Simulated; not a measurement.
# Sb4Ag2Ce2, PBE +U: a self-consistent calculation at fixed positions

Program: an electronic-structure code (development build), plane waves with its own PAW datasets. The cell is strained, with displaced atoms. It was generated, and needn't be a real material.

## Input

Lengths are in Å, energies in eV and positions fractional. Keys for the starting density, mixing and convergence are left out.

```yaml
crystal:
  lattice:
    - [4.348612, 0.115677, -0.080678]
    - [0.115677, 4.387598, 0.008621]
    - [-0.198214, 0.021181, 10.96111]
  atoms:
    - { symbol: Sb, position: [0.753316, 0.290183, 0.989586], spin: 0.0 }
    - { symbol: Sb, position: [0.204535, 0.786945, 0.053495], spin: 0.0 }
    - { symbol: Ag, position: [0.861083, 0.359851, 0.49494], spin: 0.0 }
    - { symbol: Ag, position: [0.309588, 0.75494, 0.486706], spin: 0.0 }
    - { symbol: Sb, position: [0.230231, 0.180255, 0.705813], spin: 0.0 }
    - { symbol: Sb, position: [0.792499, 0.721588, 0.30197], spin: 0.0 }
    - { symbol: Ce, position: [0.288272, 0.31727, 0.220036], spin: 1.0 }
    - { symbol: Ce, position: [0.74606, 0.792224, 0.751861], spin: -1.0 }
kpoints:
  mp_grid: { grid: [4, 4, 2], shift: [0.5, 0.0, 0.0] }
magnetization:
  spin_polarized: true
scf:
  occupations: { method: fermi_dirac }
hamiltonian:
  pseudopotentials: { kind: paw }
  xc: pbe
  hubbard:
    projectors: all-electron-ortho-atomic
    sites: [{ species: Ce, l: f, u: 4.42, j: 0.57 }]
basis:
  ecutwfc: 420
```

## Result

- Free energy: -54271.0943 eV per cell, -6783.8868 eV per atom (its zero depends on the PAW datasets)
- Energy extrapolated to zero smearing: -54271.0614 eV per cell
- Valence electrons: 122
- k-points at the start of the run: 16
- Spin: collinear
- Total spin moment of the cell: about 0.0 μB

Electrons near each atom are the smooth valence density's integral over a sphere (radii in Å: Sb 1.40, Ag 1.40, Ce 1.40). The spheres may overlap, only waves up to 11 Å⁻¹ are summed, and the values aren't ionic charges. The spin moments are the program's own, from other spheres that don't overlap.

| Atom | Electrons | Spin moment, μB |
|---|---|---|
| Sb 1 | 13.09 | 0.00 |
| Sb 2 | 13.23 | 0.00 |
| Ag 3 | 18.09 | 0.00 |
| Ag 4 | 18.01 | 0.00 |
| Sb 5 | 13.31 | 0.01 |
| Sb 6 | 13.28 | -0.01 |
| Ce 7 | 9.52 | 0.94 |
| Ce 8 | 9.41 | -0.97 |

Long-wave Fourier components of the smooth valence density, as its integral over the cell times exp(-iG·r), in electrons:

| h k l | d, Å | Re | Im |
|---|---|---|---|
| 0 0 1 | 10.955 | -15.2 | -5.50 |
| 0 0 2 | 5.478 | 17.7 | -4.37 |
| 0 1 0 | 4.383 | -7.89 | 4.84 |
| 1 0 0 | 4.342 | 10.2 | -2.28 |
| 1 0 -1 | 4.088 | -4.81 | 2.69 |
| 0 1 1 | 4.077 | 19.8 | 4.49 |
| 0 1 -1 | 4.062 | -4.65 | -16.0 |
| 1 0 1 | 3.986 | -0.35 | 0.98 |
| 0 0 3 | 3.652 | 0.15 | -13.7 |
| 1 0 -2 | 3.465 | 23.5 | 0.99 |
| 0 1 2 | 3.431 | -17.6 | -4.29 |
| 0 1 -2 | 3.413 | -3.45 | 4.89 |
| 1 0 2 | 3.343 | -14.1 | -0.03 |
| 1 1 0 | 3.170 | 6.82 | -19.9 |

This state isn't known to be the ground state. An open f shell has many self-consistent states, and a run often ends in a higher one.
